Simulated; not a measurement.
# KH, PBE: a self-consistent calculation at fixed positions

Program: an electronic-structure code (development build), plane waves with its own PAW datasets. The cell is a known structure type with other elements put in, at an estimated volume. It was generated, and needn't be a real material.

## Input

Lengths are in Å, energies in eV and positions fractional. Keys for the starting density, mixing and convergence are left out.

```yaml
crystal:
  lattice:
    - [0.0, 2.895856, 2.895856]
    - [2.895856, 0.0, 2.895856]
    - [2.895856, 2.895856, 0.0]
  atoms:
    - { symbol: K, position: [0.0, 0.0, 0.0] }
    - { symbol: H, position: [0.5, 0.5, 0.5] }
kpoints:
  mp_grid: { grid: [5, 5, 5], shift: [0.0, 0.0, 0.0] }
magnetization:
  spin_polarized: false
scf:
  occupations: { method: fermi_dirac }
  lower_state_search: "off"
hamiltonian:
  pseudopotentials: { kind: paw }
  xc: pbe
basis:
  ecutwfc: 420
```

## Result

- Free energy: -1554.0530 eV per cell, -777.0265 eV per atom (its zero depends on the PAW datasets)
- Energy extrapolated to zero smearing: -1554.0530 eV per cell
- Valence electrons: 10
- k-points at the start of the run: 10
- Spin: not polarised

Electrons near each atom are the smooth valence density's integral over a sphere (radii in Å: K 1.40, H 0.66). The spheres may overlap, only waves up to 11 Å⁻¹ are summed, and the values aren't ionic charges.

| Atom | Electrons |
|---|---|
| K 1 | 7.82 |
| H 2 | 0.60 |

Long-wave Fourier components of the smooth valence density, as its integral over the cell times exp(-iG·r), in electrons:

| h k l | d, Å | Re | Im |
|---|---|---|---|
| 0 0 1 | 3.344 | 4.61 | 0.00 |
| 0 1 0 | 3.344 | 4.61 | 0.00 |
| 1 0 0 | 3.344 | 4.61 | 0.00 |
| 1 1 1 | 3.344 | 4.61 | 0.00 |
| 0 1 1 | 2.896 | 5.72 | 0.00 |
| 1 0 1 | 2.896 | 5.72 | 0.00 |
| 1 1 0 | 2.896 | 5.72 | 0.00 |
| 0 1 -1 | 2.048 | 3.53 | 0.00 |
| 1 0 -1 | 2.048 | 3.53 | 0.00 |
| 1 1 2 | 2.048 | 3.53 | 0.00 |
| 1 2 1 | 2.048 | 3.53 | 0.00 |
| 1 -1 0 | 2.048 | 3.53 | 0.00 |
| 2 1 1 | 2.048 | 3.53 | 0.00 |
| 0 1 2 | 1.746 | 1.87 | 0.00 |

This state isn't known to be the ground state.
